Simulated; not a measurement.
# Cr24Ta12, r2SCAN: a self-consistent calculation at fixed positions

Program: an electronic-structure code (development build), plane waves with its own PAW datasets. The cell is a slab in vacuum. It was generated, and needn't be a real material.

## Input

Lengths are in Å, energies in eV and positions fractional. Keys for the starting density, mixing and convergence are left out.

```yaml
crystal:
  lattice:
    - [4.990448, 0.0, 0.0]
    - [-2.169308, 9.266004, 0.0]
    - [0.0, 0.0, 21.181465]
  atoms:
    - { symbol: Cr, position: [0.171055, 0.057921, 0.162822] }
    - { symbol: Cr, position: [0.561376, 0.853493, 0.344734] }
    - { symbol: Cr, position: [0.948921, 0.651621, 0.526982] }
    - { symbol: Cr, position: [0.253606, 0.705183, 0.040905] }
    - { symbol: Cr, position: [0.638408, 0.498713, 0.220799] }
    - { symbol: Cr, position: [0.033982, 0.284984, 0.405091] }
    - { symbol: Cr, position: [0.485947, 0.165277, 0.071097] }
    - { symbol: Cr, position: [0.875417, 0.958985, 0.254059] }
    - { symbol: Cr, position: [0.263451, 0.752975, 0.436051] }
    - { symbol: Cr, position: [0.4611, 0.597998, 0.129887] }
    - { symbol: Cr, position: [0.832442, 0.389239, 0.314346] }
    - { symbol: Cr, position: [0.22666, 0.18686, 0.494048] }
    - { symbol: Cr, position: [0.981134, 0.169132, 0.075573] }
    - { symbol: Cr, position: [0.375879, 0.961464, 0.253025] }
    - { symbol: Cr, position: [0.754607, 0.760806, 0.433744] }
    - { symbol: Cr, position: [0.764957, 0.706351, 0.043038] }
    - { symbol: Cr, position: [0.147341, 0.495735, 0.221858] }
    - { symbol: Cr, position: [0.524318, 0.286111, 0.403551] }
    - { symbol: Ta, position: [0.611625, 0.912327, 0.128703] }
    - { symbol: Ta, position: [0.00075, 0.704996, 0.308514] }
    - { symbol: Ta, position: [0.397095, 0.498189, 0.491969] }
    - { symbol: Ta, position: [0.88838, 0.455962, 0.099597] }
    - { symbol: Ta, position: [0.26376, 0.244583, 0.281742] }
    - { symbol: Ta, position: [0.657243, 0.041783, 0.462258] }
    - { symbol: Ta, position: [0.36386, 0.424457, 0.016309] }
    - { symbol: Ta, position: [0.759657, 0.205827, 0.195146] }
    - { symbol: Ta, position: [0.131243, 0.002628, 0.377319] }
    - { symbol: Ta, position: [0.023594, 0.744395, 0.16641] }
    - { symbol: Ta, position: [0.40776, 0.537811, 0.350327] }
    - { symbol: Ta, position: [0.790505, 0.33197, 0.531408] }
    - { symbol: Cr, position: [0.114091, 0.930489, 0.057858] }
    - { symbol: Cr, position: [0.494404, 0.722428, 0.237649] }
    - { symbol: Cr, position: [0.908206, 0.524089, 0.419712] }
    - { symbol: Cr, position: [0.323189, 0.334646, 0.149429] }
    - { symbol: Cr, position: [0.71514, 0.12676, 0.328234] }
    - { symbol: Cr, position: [0.086038, 0.920809, 0.510598] }
kpoints:
  mp_grid: { grid: [4, 2, 1], shift: [0.5, 0.0, 0.0] }
magnetization:
  spin_polarized: false
scf:
  occupations: { method: fermi_dirac }
  lower_state_search: "off"
hamiltonian:
  pseudopotentials: { kind: paw }
  xc: r2scan
basis:
  ecutwfc: 500
```

## Result

- Free energy: -200488.9022 eV per cell, -5569.1362 eV per atom (its zero depends on the PAW datasets)
- Energy extrapolated to zero smearing: -200488.1685 eV per cell
- Valence electrons: 492
- k-points at the start of the run: 4
- Spin: not polarised

Electrons near each atom are the smooth valence density's integral over a sphere (radii in Å: Cr 1.40, Ta 1.40). The spheres may overlap, only waves up to 11 Å⁻¹ are summed, and the values aren't ionic charges.

| Atom | Electrons |
|---|---|
| Cr 1 | 13.77 |
| Cr 2 | 13.76 |
| Cr 3 | 13.27 |
| Cr 4 | 13.43 |
| Cr 5 | 13.82 |
| Cr 6 | 13.80 |
| Cr 7 | 13.43 |
| Cr 8 | 13.75 |
| Cr 9 | 13.68 |
| Cr 10 | 13.82 |
| Cr 11 | 13.74 |
| Cr 12 | 13.45 |
| Cr 13 | 13.54 |
| Cr 14 | 13.76 |
| Cr 15 | 13.71 |
| Cr 16 | 13.46 |
| Cr 17 | 13.79 |
| Cr 18 | 13.76 |
| Ta 19 | 11.04 |
| Ta 20 | 11.05 |
| Ta 21 | 10.95 |
| Ta 22 | 11.03 |
| Ta 23 | 11.05 |
| Ta 24 | 10.97 |
| Ta 25 | 10.87 |
| Ta 26 | 11.04 |
| Ta 27 | 11.05 |
| Ta 28 | 11.09 |
| Ta 29 | 11.06 |
| Ta 30 | 10.89 |
| Cr 31 | 13.49 |
| Cr 32 | 13.77 |
| Cr 33 | 13.67 |
| Cr 34 | 13.72 |
| Cr 35 | 13.76 |
| Cr 36 | 13.31 |

Long-wave Fourier components of the smooth valence density, as its integral over the cell times exp(-iG·r), in electrons:

| h k l | d, Å | Re | Im |
|---|---|---|---|
| 0 0 1 | 21.181 | -45.6 | -280 |
| 0 0 2 | 10.591 | 36.4 | -13.9 |
| 0 1 0 | 9.266 | -9.79 | 5.52 |
| 0 1 1 | 8.489 | 1.37 | 5.43 |
| 0 1 -1 | 8.489 | 0.36 | 8.29 |
| 0 0 3 | 7.061 | -40.0 | -76.3 |
| 0 1 2 | 6.974 | -5.97 | 7.31 |
| 0 1 -2 | 6.974 | -9.98 | 3.51 |
| 0 1 3 | 5.616 | 0.42 | 0.03 |
| 0 1 -3 | 5.616 | 7.67 | 6.99 |
| 0 0 4 | 5.295 | 26.6 | -19.6 |
| 1 0 0 | 4.859 | 11.2 | -11.1 |
| 1 -1 0 | 4.774 | 14.1 | -12.4 |
| 1 0 1 | 4.736 | -19.6 | -10.7 |

This state isn't known to be the ground state.
